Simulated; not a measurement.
# Cs2Co2Cl6, PBE +U: a self-consistent calculation at fixed positions

Program: an electronic-structure code (development build), plane waves with its own PAW datasets. The cell matches entry 1539115 of the Crystallography Open Database, at 1.013 times its volume per atom.

## Input

Lengths are in Å, energies in eV and positions fractional. Keys for the starting density, mixing and convergence are left out.

```yaml
crystal:
  lattice:
    - [7.23339191, 0.0, 0.0]
    - [-3.61669596, 6.26430281, 0.0]
    - [0.0, 0.0, 6.05787408]
  atoms:
    - { symbol: Cs, position: [0.3333, 0.6667, 0.75] }
    - { symbol: Cs, position: [0.6666, 0.3333, 0.25] }
    - { symbol: Co, position: [0.0, 0.0, 0.0] }
    - { symbol: Co, position: [0.0, 0.0, 0.5] }
    - { symbol: Cl, position: [0.1545, 0.8455, 0.25] }
    - { symbol: Cl, position: [0.309, 0.1545, 0.75] }
    - { symbol: Cl, position: [0.1545, 0.309, 0.25] }
    - { symbol: Cl, position: [0.8455, 0.1545, 0.75] }
    - { symbol: Cl, position: [0.691, 0.8455, 0.25] }
    - { symbol: Cl, position: [0.8455, 0.691, 0.75] }
  symmetry: { detect: false, time_reversal: true }
kpoints:
  mp_grid: { grid: [3, 3, 3], shift: [0.0, 0.0, 0.0] }
magnetization:
  spin_polarized: true
scf:
  occupations: { method: cold, width: 0.0107 }
  lower_state_search: "off"
hamiltonian:
  pseudopotentials: { kind: paw }
  xc: pbe
  hubbard:
    projectors: all-electron-ortho-atomic
    sites: [{ species: Co, l: d, u_eff: 4.41 }]
basis:
  ecutwfc: 420
```

## Result

- Free energy: -28081.1192 eV per cell, -2808.1119 eV per atom (its zero depends on the PAW datasets)
- Energy extrapolated to zero smearing: -28081.1192 eV per cell
- Valence electrons: 94
- k-points at the start of the run: 14
- Spin: collinear
- Total spin moment of the cell: about 0.0 μB

Electrons near each atom are the smooth valence density's integral over a sphere (radii in Å: Cs 1.40, Co 1.39, Cl 1.28). The spheres may overlap, only waves up to 11 Å⁻¹ are summed, and the values aren't ionic charges. The spin moments are the program's own, from other spheres that don't overlap.

| Atom | Electrons | Spin moment, μB |
|---|---|---|
| Cs 1 | 6.69 | 0.00 |
| Cs 2 | 6.69 | 0.00 |
| Co 3 | 16.11 | -2.65 |
| Co 4 | 16.11 | 2.65 |
| Cl 5 | 6.26 | 0.00 |
| Cl 6 | 6.26 | 0.00 |
| Cl 7 | 6.26 | 0.00 |
| Cl 8 | 6.26 | 0.00 |
| Cl 9 | 6.26 | 0.00 |
| Cl 10 | 6.26 | 0.00 |

Long-wave Fourier components of the smooth valence density, as its integral over the cell times exp(-iG·r), in electrons:

| h k l | d, Å | Re | Im |
|---|---|---|---|
| 0 1 0 | 6.264 | 33.6 | 0.00 |
| 1 -1 0 | 6.264 | 33.6 | 0.00 |
| 1 0 0 | 6.264 | 33.6 | 0.00 |
| 0 1 1 | 4.355 | -1.55 | 0.00 |
| 0 1 -1 | 4.355 | 1.55 | 0.00 |
| 1 -1 1 | 4.355 | -1.51 | 0.00 |
| 1 -1 -1 | 4.355 | 1.51 | 0.00 |
| 1 0 1 | 4.355 | 1.51 | 0.00 |
| 1 0 -1 | 4.355 | -1.51 | 0.00 |
| 1 -2 0 | 3.617 | 26.7 | 0.00 |
| 1 1 0 | 3.617 | 26.7 | 0.00 |
| 2 -1 0 | 3.617 | 26.6 | 0.01 |
| 0 2 0 | 3.132 | 11.2 | 0.00 |
| 2 -2 0 | 3.132 | 11.1 | 0.00 |

This state isn't known to be the ground state.
